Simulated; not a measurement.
# Mo6Si2, r2SCAN: a self-consistent calculation at fixed positions

Program: an electronic-structure code (development build), plane waves with its own PAW datasets. The cell is a known structure type with other elements put in, at an estimated volume. It was generated, and needn't be a real material.

## Input

Lengths are in Å, energies in eV and positions fractional. Keys for the starting density, mixing and convergence are left out.

```yaml
crystal:
  lattice:
    - [4.800339, 0.0, 0.0]
    - [0.0, 4.800339, 0.0]
    - [0.0, 0.0, 4.800339]
  atoms:
    - { symbol: Mo, position: [0.25, 0.0, 0.5] }
    - { symbol: Mo, position: [0.5, 0.75, 0.0] }
    - { symbol: Mo, position: [0.75, 0.0, 0.5] }
    - { symbol: Mo, position: [0.5, 0.25, 0.0] }
    - { symbol: Mo, position: [0.0, 0.5, 0.75] }
    - { symbol: Mo, position: [0.0, 0.5, 0.25] }
    - { symbol: Si, position: [0.0, 0.0, 0.0] }
    - { symbol: Si, position: [0.5, 0.5, 0.5] }
kpoints:
  mp_grid: { grid: [4, 4, 4], shift: [0.0, 0.0, 0.0] }
magnetization:
  spin_polarized: false
scf:
  occupations: { method: fermi_dirac, width: 0.0611 }
  lower_state_search: "off"
hamiltonian:
  pseudopotentials: { kind: paw }
  xc: r2scan
basis:
  ecutwfc: 500
```

## Result

- Free energy: -31085.9548 eV per cell, -3885.7444 eV per atom (its zero depends on the PAW datasets)
- Energy extrapolated to zero smearing: -31085.9246 eV per cell
- Valence electrons: 92
- k-points at the start of the run: 10
- Spin: not polarised

Electrons near each atom are the smooth valence density's integral over a sphere (radii in Å: Mo 1.40, Si 1.40). The spheres may overlap, only waves up to 11 Å⁻¹ are summed, and the values aren't ionic charges.

| Atom | Electrons |
|---|---|
| Mo 1 | 13.18 |
| Mo 2 | 13.18 |
| Mo 3 | 13.18 |
| Mo 4 | 13.18 |
| Mo 5 | 13.18 |
| Mo 6 | 13.18 |
| Si 7 | 3.95 |
| Si 8 | 3.95 |

Long-wave Fourier components of the smooth valence density, as its integral over the cell times exp(-iG·r), in electrons:

| h k l | d, Å | Re | Im |
|---|---|---|---|
| 0 1 1 | 3.394 | -14.5 | 0.00 |
| 0 1 -1 | 3.394 | -14.5 | 0.00 |
| 1 0 1 | 3.394 | -14.5 | 0.00 |
| 1 0 -1 | 3.394 | -14.5 | 0.00 |
| 1 1 0 | 3.394 | -14.5 | 0.00 |
| 1 -1 0 | 3.394 | -14.5 | 0.00 |
| 0 0 2 | 2.400 | 12.7 | 0.00 |
| 0 2 0 | 2.400 | 12.7 | 0.00 |
| 2 0 0 | 2.400 | 12.7 | 0.00 |
| 0 1 2 | 2.147 | 19.5 | 0.00 |
| 0 1 -2 | 2.147 | 19.5 | 0.00 |
| 0 2 1 | 2.147 | -19.5 | 0.00 |
| 0 2 -1 | 2.147 | -19.5 | 0.00 |
| 1 0 2 | 2.147 | -19.5 | 0.00 |

This state isn't known to be the ground state.
